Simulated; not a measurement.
# HgPSc, a composed functional: a self-consistent calculation at fixed positions

Program: an electronic-structure code (development build), plane waves with its own PAW datasets. The cell is a known structure type with other elements put in, then strained and with its atoms displaced. It was generated, and needn't be a real material.

## Input

Lengths are in Å, energies in eV and positions fractional. Keys for the starting density, mixing and convergence are left out.

```yaml
crystal:
  lattice:
    - [0.048851, 3.249756, 3.208945]
    - [3.013963, 0.154565, 3.103231]
    - [3.107633, 3.237712, 0.060896]
  atoms:
    - { symbol: Hg, position: [0.041348, 0.038019, 0.9932] }
    - { symbol: P, position: [0.776452, 0.751041, 0.737489] }
    - { symbol: Sc, position: [0.487911, 0.562513, 0.502272] }
kpoints:
  mp_grid: { grid: [5, 5, 5], shift: [0.5, 0.5, 0.5] }
magnetization:
  spin_polarized: false
scf:
  occupations: { method: fermi_dirac }
  lower_state_search: "off"
hamiltonian:
  pseudopotentials: { kind: paw }
  xc: { exchange: { rpw86: 0.68, pbe: 0.32 }, correlation: pbe }
basis:
  ecutwfc: 420
```

## Result

- Free energy: -16782.9915 eV per cell, -5594.3305 eV per atom (its zero depends on the PAW datasets)
- Energy extrapolated to zero smearing: -16782.9393 eV per cell
- Valence electrons: 36
- k-points at the start of the run: 63
- Spin: not polarised

Electrons near each atom are the smooth valence density's integral over a sphere (radii in Å: Hg 1.40, P 1.39, Sc 1.40). The spheres may overlap, only waves up to 11 Å⁻¹ are summed, and the values aren't ionic charges.

| Atom | Electrons |
|---|---|
| Hg 1 | 18.78 |
| P 2 | 4.75 |
| Sc 3 | 9.63 |

Long-wave Fourier components of the smooth valence density, as its integral over the cell times exp(-iG·r), in electrons:

| h k l | d, Å | Re | Im |
|---|---|---|---|
| 1 1 1 | 3.687 | 5.75 | -6.50 |
| 1 0 0 | 3.611 | 6.96 | -1.75 |
| 0 0 1 | 3.598 | 6.74 | 3.23 |
| 0 1 0 | 3.454 | 6.94 | 1.85 |
| 1 0 1 | 3.160 | 17.3 | -2.22 |
| 1 1 0 | 3.122 | 15.6 | -7.85 |
| 0 1 1 | 3.034 | 16.3 | -5.13 |
| 2 1 1 | 2.283 | 12.4 | -7.54 |
| 1 1 2 | 2.241 | 13.5 | -5.28 |
| 1 0 -1 | 2.194 | 13.6 | -2.38 |
| 0 1 -1 | 2.164 | 13.3 | -4.20 |
| 1 2 1 | 2.158 | 10.6 | -8.64 |
| 1 -1 0 | 2.139 | 13.1 | 1.79 |
| 2 1 2 | 1.948 | 2.05 | -3.40 |

This state isn't known to be the ground state.
